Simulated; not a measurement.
# Sr2H2I2, PBE: a self-consistent calculation at fixed positions

Program: an electronic-structure code (development build), plane waves with its own PAW datasets. The cell is a known structure type with other elements put in, then strained and with its atoms displaced. It was generated, and needn't be a real material.

## Input

Lengths are in Å, energies in eV and positions fractional. Keys for the starting density, mixing and convergence are left out.

```yaml
crystal:
  lattice:
    - [4.769341, -0.037347, 0.051692]
    - [-0.037347, 4.507458, -0.053827]
    - [0.08423, -0.087709, 7.478308]
  atoms:
    - { symbol: Sr, position: [0.013861, 0.498112, 0.187159] }
    - { symbol: Sr, position: [0.505597, 0.991399, 0.815476] }
    - { symbol: H, position: [0.00385, 0.007626, 0.994166] }
    - { symbol: H, position: [0.500975, 0.493838, 0.006174] }
    - { symbol: I, position: [0.001926, 0.490301, 0.682916] }
    - { symbol: I, position: [0.488554, 0.009459, 0.322966] }
kpoints:
  mp_grid: { grid: [4, 4, 3], shift: [0.0, 0.5, 0.0] }
magnetization:
  spin_polarized: false
scf:
  occupations: { method: fermi_dirac }
  lower_state_search: "off"
hamiltonian:
  pseudopotentials: { kind: paw }
  xc: pbe
basis:
  ecutwfc: 420
```

## Result

- Free energy: -22152.5828 eV per cell, -3692.0971 eV per atom (its zero depends on the PAW datasets)
- Energy extrapolated to zero smearing: -22152.5828 eV per cell
- Valence electrons: 56
- k-points at the start of the run: 24
- Spin: not polarised

Electrons near each atom are the smooth valence density's integral over a sphere (radii in Å: Sr 1.40, H 0.66, I 1.40). The spheres may overlap, only waves up to 11 Å⁻¹ are summed, and the values aren't ionic charges.

| Atom | Electrons |
|---|---|
| Sr 1 | 7.95 |
| Sr 2 | 7.95 |
| H 3 | 0.62 |
| H 4 | 0.62 |
| I 5 | 15.15 |
| I 6 | 15.15 |

Long-wave Fourier components of the smooth valence density, as its integral over the cell times exp(-iG·r), in electrons:

| h k l | d, Å | Re | Im |
|---|---|---|---|
| 0 0 1 | 7.475 | -4.48 | 0.19 |
| 1 0 0 | 4.768 | 0.01 | -1.53 |
| 0 1 0 | 4.506 | -0.01 | -1.41 |
| 1 0 1 | 4.060 | -1.07 | 11.9 |
| 1 0 -1 | 3.981 | 1.66 | -11.1 |
| 0 1 -1 | 3.900 | 0.01 | 11.8 |
| 0 1 1 | 3.820 | -0.65 | -10.5 |
| 0 0 2 | 3.738 | -21.3 | 0.69 |
| 1 -1 0 | 3.301 | -30.2 | 0.31 |
| 1 1 0 | 3.250 | -29.9 | -0.41 |
| 1 -1 1 | 3.056 | 4.86 | 0.43 |
| 1 -1 -1 | 2.984 | 8.39 | 0.80 |
| 1 1 -1 | 2.982 | 5.87 | 0.46 |
| 1 1 1 | 2.978 | 7.33 | 0.19 |

This state isn't known to be the ground state.
